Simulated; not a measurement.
# N2Ca4, r2SCAN: a self-consistent calculation at fixed positions

Program: an electronic-structure code (development build), plane waves with its own PAW datasets. The cell is strained, with displaced atoms. It was generated, and needn't be a real material.

## Input

Lengths are in Å, energies in eV and positions fractional. Keys for the starting density, mixing and convergence are left out.

```yaml
crystal:
  lattice:
    - [5.432221, 2.974292, -0.084285]
    - [-1.877764, 3.09038, -0.037091]
    - [1.770639, 0.895492, 6.034478]
  atoms:
    - { symbol: "N", position: [0.005332, 0.015702, 0.990602] }
    - { symbol: "N", position: [0.509024, 0.501314, 0.99638] }
    - { symbol: Ca, position: [0.242864, 0.493408, 0.788259] }
    - { symbol: Ca, position: [0.72542, 0.988649, 0.805662] }
    - { symbol: Ca, position: [0.276284, 0.004889, 0.200799] }
    - { symbol: Ca, position: [0.762019, 0.526742, 0.211703] }
kpoints:
  mp_grid: { grid: [3, 5, 3], shift: [0.0, 0.0, 0.0] }
magnetization:
  spin_polarized: false
scf:
  occupations: { method: fermi_dirac }
  lower_state_search: "off"
hamiltonian:
  pseudopotentials: { kind: paw }
  xc: r2scan
basis:
  ecutwfc: 500
```

## Result

- Free energy: -8061.4602 eV per cell, -1343.5767 eV per atom (its zero depends on the PAW datasets)
- Energy extrapolated to zero smearing: -8061.4175 eV per cell
- Valence electrons: 50
- k-points at the start of the run: 23
- Spin: not polarised

Electrons near each atom are the smooth valence density's integral over a sphere (radii in Å: N 1.02, Ca 1.40). The spheres may overlap, only waves up to 11 Å⁻¹ are summed, and the values aren't ionic charges.

| Atom | Electrons |
|---|---|
| N 1 | 4.77 |
| N 2 | 4.83 |
| Ca 3 | 8.58 |
| Ca 4 | 8.65 |
| Ca 5 | 8.58 |
| Ca 6 | 8.56 |

Long-wave Fourier components of the smooth valence density, as the integral over the cell of the density times exp(-iG·r), in electrons:

| h k l | d, Å | Re | Im |
|---|---|---|---|
| 0 0 1 | 6.060 | 19.0 | 0.31 |
| 1 0 0 | 5.906 | -1.63 | 0.12 |
| 1 0 1 | 5.048 | -0.01 | 0.45 |
| 1 0 -1 | 3.712 | -0.92 | 0.31 |
| 0 1 0 | 3.612 | 0.07 | 0.69 |
| 1 -1 0 | 3.132 | 6.80 | 0.14 |
| 0 1 -1 | 3.132 | 0.31 | -0.05 |
| 1 0 2 | 3.097 | -0.87 | 0.53 |
| 0 1 1 | 3.074 | 1.56 | -0.09 |
| 2 0 1 | 3.035 | 5.87 | -0.34 |
| 1 1 0 | 3.033 | 3.09 | -0.60 |
| 0 0 2 | 3.030 | -11.6 | 0.96 |
| 1 -1 1 | 3.008 | -14.7 | 0.33 |
| 2 0 0 | 2.953 | -14.6 | -0.18 |

This state isn't known to be the ground state.
